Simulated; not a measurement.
# TaSe2Pb, a composed functional: a self-consistent calculation at fixed positions

Program: an electronic-structure code (development build), plane waves with its own PAW datasets. The cell is strained, with displaced atoms. It was generated, and needn't be a real material.

## Input

Lengths are in Å, energies in eV and positions fractional. Keys for the starting density, mixing and convergence are left out.

```yaml
crystal:
  lattice:
    - [3.387905, 0.148628, 0.008862]
    - [-1.565237, 2.967223, 0.01289]
    - [0.024087, 0.054362, 9.780281]
  atoms:
    - { symbol: Ta, position: [0.342497, 0.679815, 0.50213] }
    - { symbol: Se, position: [0.018449, 0.007018, 0.304206] }
    - { symbol: Se, position: [0.009539, 0.016053, 0.691104] }
    - { symbol: Pb, position: [0.998987, 0.002108, 0.992414] }
kpoints:
  mp_grid: { grid: [6, 6, 2], shift: [0.0, 0.0, 0.5] }
magnetization:
  spin_polarized: false
scf:
  occupations: { method: gaussian, width: 0.1503 }
  lower_state_search: "off"
hamiltonian:
  pseudopotentials: { kind: paw }
  xc: { exchange: r2scan, correlation: pbe }
basis:
  ecutwfc: 500
```

## Result

- Free energy: -32818.8396 eV per cell, -8204.7099 eV per atom (its zero depends on the PAW datasets)
- Energy extrapolated to zero smearing: -32818.8288 eV per cell
- Valence electrons: 59
- k-points at the start of the run: 36
- Spin: not polarised

Electrons near each atom are the smooth valence density's integral over a sphere (radii in Å: Ta 1.40, Se 1.40, Pb 1.40). The spheres may overlap, only waves up to 11 Å⁻¹ are summed, and the values aren't ionic charges.

| Atom | Electrons |
|---|---|
| Ta 1 | 10.90 |
| Se 2 | 15.07 |
| Se 3 | 15.14 |
| Pb 4 | 11.89 |

Long-wave Fourier components of the smooth valence density, as the integral over the cell of the density times exp(-iG·r), in electrons:

| h k l | d, Å | Re | Im |
|---|---|---|---|
| 0 0 1 | 9.780 | -9.74 | 0.61 |
| 0 0 2 | 4.890 | -0.39 | 0.15 |
| 0 0 3 | 3.260 | 21.2 | 2.34 |
| 1 0 0 | 3.066 | 25.9 | -7.45 |
| 0 1 0 | 3.033 | 26.5 | 4.24 |
| 1 0 1 | 2.933 | 2.78 | 6.19 |
| 1 0 -1 | 2.917 | 3.74 | 5.67 |
| 0 1 1 | 2.906 | 2.93 | -5.00 |
| 0 1 -1 | 2.888 | 1.93 | -5.28 |
| 1 -1 0 | 2.849 | 24.8 | 4.95 |
| 1 -1 -1 | 2.737 | 3.79 | -4.83 |
| 1 -1 1 | 2.735 | 1.47 | -4.42 |
| 1 0 2 | 2.609 | -11.3 | -2.90 |
| 0 1 2 | 2.590 | -11.1 | 6.02 |

This state isn't known to be the ground state.
